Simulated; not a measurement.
# IBi2HoGa4, PBE +U: a self-consistent calculation at fixed positions

Program: an electronic-structure code (development build), plane waves with its own PAW datasets. The cell is a known structure type with other elements put in, at an estimated volume. It was generated, and needn't be a real material.

## Input

Lengths are in Å, energies in eV and positions fractional. Keys for the starting density, mixing and convergence are left out.

```yaml
crystal:
  lattice:
    - [4.24389902, 0.0, 0.0]
    - [0.0, 4.24389902, 0.0]
    - [0.0, 0.0, 10.40857645]
  atoms:
    - { symbol: I, position: [0.0, 0.0, 0.5] }
    - { symbol: Bi, position: [0.5, 0.5, 0.7416] }
    - { symbol: Bi, position: [0.5, 0.5, 0.2584] }
    - { symbol: Ho, position: [0.0, 0.0, 0.0] }
    - { symbol: Ga, position: [0.5, 0.0, 0.858] }
    - { symbol: Ga, position: [0.0, 0.5, 0.858] }
    - { symbol: Ga, position: [0.5, 0.0, 0.142] }
    - { symbol: Ga, position: [0.0, 0.5, 0.142] }
kpoints:
  mp_grid: { grid: [4, 4, 2], shift: [0.0, 0.0, 0.5] }
magnetization:
  spin_polarized: true
scf:
  occupations: { method: fermi_dirac, width: 0.036 }
hamiltonian:
  pseudopotentials: { kind: paw }
  xc: pbe
  hubbard:
    projectors: all-electron-ortho-atomic
    sites: [{ species: Ho, l: f, u_eff: 6.8 }]
basis:
  ecutwfc: 420
```

## Result

- Free energy: -58748.8411 eV per cell, -7343.6051 eV per atom (its zero depends on the PAW datasets)
- Energy extrapolated to zero smearing: -58748.8350 eV per cell
- Valence electrons: 120
- k-points at the start of the run: 16 (the crystal's symmetry wasn't imposed)
- Spin: collinear
- Total spin moment of the cell: about 4.1 μB

Electrons near each atom are the smooth valence density's integral over a sphere (radii in Å: I 1.40, Bi 1.40, Ho 1.40, Ga 1.40). The spheres may overlap, only waves up to 11 Å⁻¹ are summed, and the values aren't ionic charges. The spin moments are the program's own, from other spheres that don't overlap.

| Atom | Electrons | Spin moment, μB |
|---|---|---|
| I 1 | 15.05 | -0.01 |
| Bi 2 | 13.18 | 0.00 |
| Bi 3 | 13.18 | 0.00 |
| Ho 4 | 19.56 | 4.02 |
| Ga 5 | 12.59 | 0.00 |
| Ga 6 | 12.59 | 0.00 |
| Ga 7 | 12.59 | 0.00 |
| Ga 8 | 12.59 | 0.00 |

Eigenvalues of the Hubbard occupation matrices (spin up; spin down):

- Ho 4 4f: 1.00 1.00 1.00 1.00 1.00 1.00 1.00; 0.01 0.01 0.01 0.01 0.99 1.00 1.00

Long-wave Fourier components of the smooth valence density, as its integral over the cell times exp(-iG·r), in electrons:

| h k l | d, Å | Re | Im |
|---|---|---|---|
| 0 0 1 | 10.409 | 33.7 | 0.00 |
| 0 0 2 | 5.204 | -1.00 | 0.00 |
| 0 1 0 | 4.244 | 8.27 | 0.00 |
| 1 0 0 | 4.244 | 8.28 | 0.00 |
| 0 1 1 | 3.930 | 4.48 | 0.00 |
| 0 1 -1 | 3.930 | 4.48 | 0.00 |
| 1 0 1 | 3.930 | 4.48 | 0.00 |
| 1 0 -1 | 3.930 | 4.48 | 0.00 |
| 0 0 3 | 3.470 | -28.8 | 0.00 |
| 0 1 2 | 3.289 | 42.3 | 0.00 |
| 0 1 -2 | 3.289 | 42.3 | 0.00 |
| 1 0 2 | 3.289 | 42.3 | 0.00 |
| 1 0 -2 | 3.289 | 42.3 | 0.00 |
| 1 1 0 | 3.001 | 2.97 | 0.00 |

This state isn't known to be the ground state. An open f shell has many self-consistent states, and a run often ends in a higher one.
